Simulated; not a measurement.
# Ge2Zn2P4Ga, PBE: a self-consistent calculation at fixed positions

Program: an electronic-structure code (development build), plane waves with its own PAW datasets. The cell is a crystal's, with a point defect. It was generated, and needn't be a real material.

## Input

Lengths are in Å, energies in eV and positions fractional. Keys for the starting density, mixing and convergence are left out.

```yaml
crystal:
  lattice:
    - [0.015415, 5.598135, -0.047895]
    - [5.674992, 0.015415, 0.030028]
    - [2.815616, 2.853968, -5.512323]
  atoms:
    - { symbol: Ge, position: [0.504918, 0.522857, 0.969308] }
    - { symbol: Ge, position: [0.232891, 0.735308, 0.510594] }
    - { symbol: Zn, position: [0.971338, 0.993254, 0.007302] }
    - { symbol: Zn, position: [0.750019, 0.264933, 0.505846] }
    - { symbol: P, position: [0.366193, 0.412722, 0.750747] }
    - { symbol: P, position: [0.615333, 0.140326, 0.265701] }
    - { symbol: P, position: [0.869937, 0.835449, 0.756147] }
    - { symbol: P, position: [0.180465, 0.629343, 0.236664] }
    - { symbol: Ga, position: [0.00084, 0.538555, 3.5e-05] }
kpoints:
  mp_grid: { grid: [4, 4, 3], shift: [0.5, 0.0, 0.5] }
magnetization:
  spin_polarized: false
scf:
  occupations: { method: gaussian, width: 0.0833 }
  lower_state_search: "off"
hamiltonian:
  pseudopotentials: { kind: paw }
  xc: pbe
basis:
  ecutwfc: 420
```

## Result

- Free energy: -22031.2651 eV per cell, -2447.9183 eV per atom (its zero depends on the PAW datasets)
- Energy extrapolated to zero smearing: -22031.2579 eV per cell
- Valence electrons: 85
- k-points at the start of the run: 24
- Spin: not polarised

Electrons near each atom are the smooth valence density's integral over a sphere (radii in Å: Ge 1.40, Zn 1.40, P 1.39, Ga 1.40). The spheres may overlap, only waves up to 11 Å⁻¹ are summed, and the values aren't ionic charges.

| Atom | Electrons |
|---|---|
| Ge 1 | 13.41 |
| Ge 2 | 13.26 |
| Zn 3 | 11.22 |
| Zn 4 | 11.23 |
| P 5 | 4.81 |
| P 6 | 4.54 |
| P 7 | 4.96 |
| P 8 | 4.72 |
| Ga 9 | 12.57 |

Long-wave Fourier components of the smooth valence density, as its integral over the cell times exp(-iG·r), in electrons:

| h k l | d, Å | Re | Im |
|---|---|---|---|
| 0 0 1 | 5.503 | 11.3 | 3.01 |
| 0 1 0 | 5.066 | -15.8 | 7.40 |
| 1 0 1 | 5.024 | 8.45 | 1.75 |
| 0 1 1 | 5.022 | -12.5 | -0.07 |
| 1 0 0 | 4.955 | 9.55 | -0.28 |
| 1 1 1 | 3.996 | -9.98 | 2.86 |
| 1 -1 0 | 3.974 | -10.2 | -0.28 |
| 1 -1 1 | 3.252 | 28.2 | 9.82 |
| 1 1 2 | 3.241 | 27.1 | -3.47 |
| 1 1 0 | 3.226 | 28.4 | 11.7 |
| 1 -1 -1 | 3.192 | 27.8 | -7.32 |
| 0 1 -1 | 3.096 | -7.05 | 6.01 |
| 1 0 2 | 3.093 | 8.82 | -3.76 |
| 0 1 2 | 3.066 | -9.73 | 0.68 |

This state isn't known to be the ground state.
